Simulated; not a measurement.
# O3SrNLi2, PBE: a self-consistent calculation at fixed positions

Program: an electronic-structure code (development build), plane waves with its own PAW datasets. The cell is a crystal's, with a point defect. It was generated, and needn't be a real material.

## Input

Lengths are in Å, energies in eV and positions fractional. Keys for the starting density, mixing and convergence are left out.

```yaml
crystal:
  lattice:
    - [-2.536079, 2.490606, 3.297131]
    - [2.507069, -2.52421, 3.300712]
    - [2.544618, 2.53275, -3.323326]
  atoms:
    - { symbol: O, position: [0.358282, 0.343176, 0.411763] }
    - { symbol: O, position: [0.653995, 0.043798, 0.010633] }
    - { symbol: O, position: [0.948073, 0.937709, 0.585288] }
    - { symbol: Sr, position: [0.497747, 0.491788, 0.999387] }
    - { symbol: "N", position: [0.001372, 0.978001, 0.981579] }
    - { symbol: Li, position: [0.748303, 0.259143, 0.508254] }
    - { symbol: Li, position: [0.238513, 0.761386, 0.504571] }
kpoints:
  mp_grid: { grid: [5, 5, 5], shift: [0.0, 0.5, 0.0] }
magnetization:
  spin_polarized: false
scf:
  occupations: { method: cold, width: 0.0395 }
  lower_state_search: "off"
hamiltonian:
  pseudopotentials: { kind: paw }
  xc: pbe
basis:
  ecutwfc: 420
```

## Result

- Free energy: -6038.4584 eV per cell, -862.6369 eV per atom (its zero depends on the PAW datasets)
- Energy extrapolated to zero smearing: -6038.4585 eV per cell
- Valence electrons: 39
- k-points at the start of the run: 63
- Spin: not polarised

Electrons near each atom are the smooth valence density's integral over a sphere (radii in Å: O 0.95, Sr 1.40, N 1.02, Li 1.40). The spheres may overlap, only waves up to 11 Å⁻¹ are summed, and the values aren't ionic charges.

| Atom | Electrons |
|---|---|
| O 1 | 5.58 |
| O 2 | 5.57 |
| O 3 | 5.61 |
| Sr 4 | 8.24 |
| N 5 | 4.35 |
| Li 6 | 3.62 |
| Li 7 | 3.62 |

Long-wave Fourier components of the smooth valence density, as its integral over the cell times exp(-iG·r), in electrons:

| h k l | d, Å | Re | Im |
|---|---|---|---|
| 1 0 -1 | 4.028 | -4.31 | 1.32 |
| 0 1 -1 | 4.016 | 4.31 | -3.21 |
| 0 1 0 | 3.994 | 4.59 | -3.53 |
| 1 0 0 | 3.977 | -3.62 | 1.80 |
| 0 0 1 | 3.568 | 1.49 | 0.19 |
| 1 -1 0 | 3.556 | 11.2 | 1.12 |
| 1 1 -1 | 3.299 | 0.09 | -4.41 |
| 1 -1 -1 | 2.526 | -0.27 | 2.48 |
| 1 -1 1 | 2.512 | 0.09 | 3.09 |
| 1 1 -2 | 2.439 | 9.71 | 10.1 |
| 0 2 -1 | 2.420 | 10.8 | -8.50 |
| 2 0 -1 | 2.417 | 5.60 | -10.5 |
| 1 1 0 | 2.406 | 9.78 | 10.2 |
| 1 0 -2 | 2.146 | -5.30 | 5.78 |

This state isn't known to be the ground state.
